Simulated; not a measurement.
# O4Na2Mn2, r2SCAN: a self-consistent calculation at fixed positions

Program: an electronic-structure code (development build), plane waves with its own PAW datasets. The cell matches entry 1527918 of the Crystallography Open Database, at 0.973 times its volume per atom.

## Input

Lengths are in Å, energies in eV and positions fractional. Keys for the starting density, mixing and convergence are left out.

```yaml
crystal:
  lattice:
    - [5.01346895, 1.41677992, -5.26610162]
    - [2.78897586, -1.41677992, 0.0]
    - [0.56448277, 1.41677992, 5.26610162]
  atoms:
    - { symbol: O, position: [0.2415, 0.278, 0.0365], spin: 0.0 }
    - { symbol: O, position: [0.7415, 0.278, 0.5365], spin: 0.0 }
    - { symbol: O, position: [0.2585, 0.722, 0.4635], spin: 0.0 }
    - { symbol: O, position: [0.7585, 0.722, 0.9635], spin: 0.0 }
    - { symbol: Na, position: [0.0, 0.5, 0.5], spin: 0.0 }
    - { symbol: Na, position: [0.5, 0.5, 0.0], spin: 0.0 }
    - { symbol: Mn, position: [0.0, 0.0, 0.0], spin: 4.5 }
    - { symbol: Mn, position: [0.5, 0.0, 0.5], spin: -4.5 }
kpoints:
  mp_grid: { grid: [4, 7, 4], shift: [0.0, 0.0, 0.5] }
magnetization:
  spin_polarized: true
scf:
  occupations: { method: fermi_dirac }
hamiltonian:
  pseudopotentials: { kind: paw }
  xc: r2scan
basis:
  ecutwfc: 500
```

## Result

- Free energy: -13065.5970 eV per cell, -1633.1996 eV per atom (its zero depends on the PAW datasets)
- Energy extrapolated to zero smearing: -13065.5968 eV per cell
- Valence electrons: 72
- k-points at the start of the run: 56
- Spin: collinear
- Total spin moment of the cell: about 0.0 μB

Electrons near each atom are the smooth valence density's integral over a sphere (radii in Å: O 0.95, Na 1.40, Mn 1.40). The spheres may overlap, only waves up to 11 Å⁻¹ are summed, and the values aren't ionic charges. The spin moments are the program's own, from other spheres that don't overlap.

| Atom | Electrons | Spin moment, μB |
|---|---|---|
| O 1 | 5.76 | 0.06 |
| O 2 | 5.76 | -0.06 |
| O 3 | 5.76 | -0.06 |
| O 4 | 5.76 | 0.06 |
| Na 5 | 8.59 | 0.00 |
| Na 6 | 8.59 | 0.00 |
| Mn 7 | 15.00 | 3.26 |
| Mn 8 | 15.00 | -3.26 |

Long-wave Fourier components of the smooth valence density, as its integral over the cell times exp(-iG·r), in electrons:

| h k l | d, Å | Re | Im |
|---|---|---|---|
| 1 0 -1 | 5.266 | 16.2 | 0.00 |
| 2 1 0 | 2.773 | 7.78 | 0.00 |
| 2 0 -2 | 2.633 | 17.5 | 0.00 |
| 1 1 1 | 2.569 | 15.8 | 0.00 |
| 1 0 1 | 2.481 | 3.13 | 0.00 |
| 0 1 0 | 2.481 | 3.12 | 0.00 |
| 2 0 0 | 2.427 | 14.7 | 0.00 |
| 1 1 -1 | 2.427 | 14.6 | 0.00 |
| 3 1 -1 | 2.353 | 43.7 | 0.00 |
| 0 0 2 | 2.098 | 38.5 | 0.00 |
| 1 -1 -1 | 2.098 | 38.5 | 0.00 |
| 0 1 2 | 2.020 | -2.78 | 0.00 |
| 3 0 -1 | 2.003 | -0.22 | 0.00 |
| 2 1 -2 | 2.003 | -0.23 | 0.00 |

This state isn't known to be the ground state.
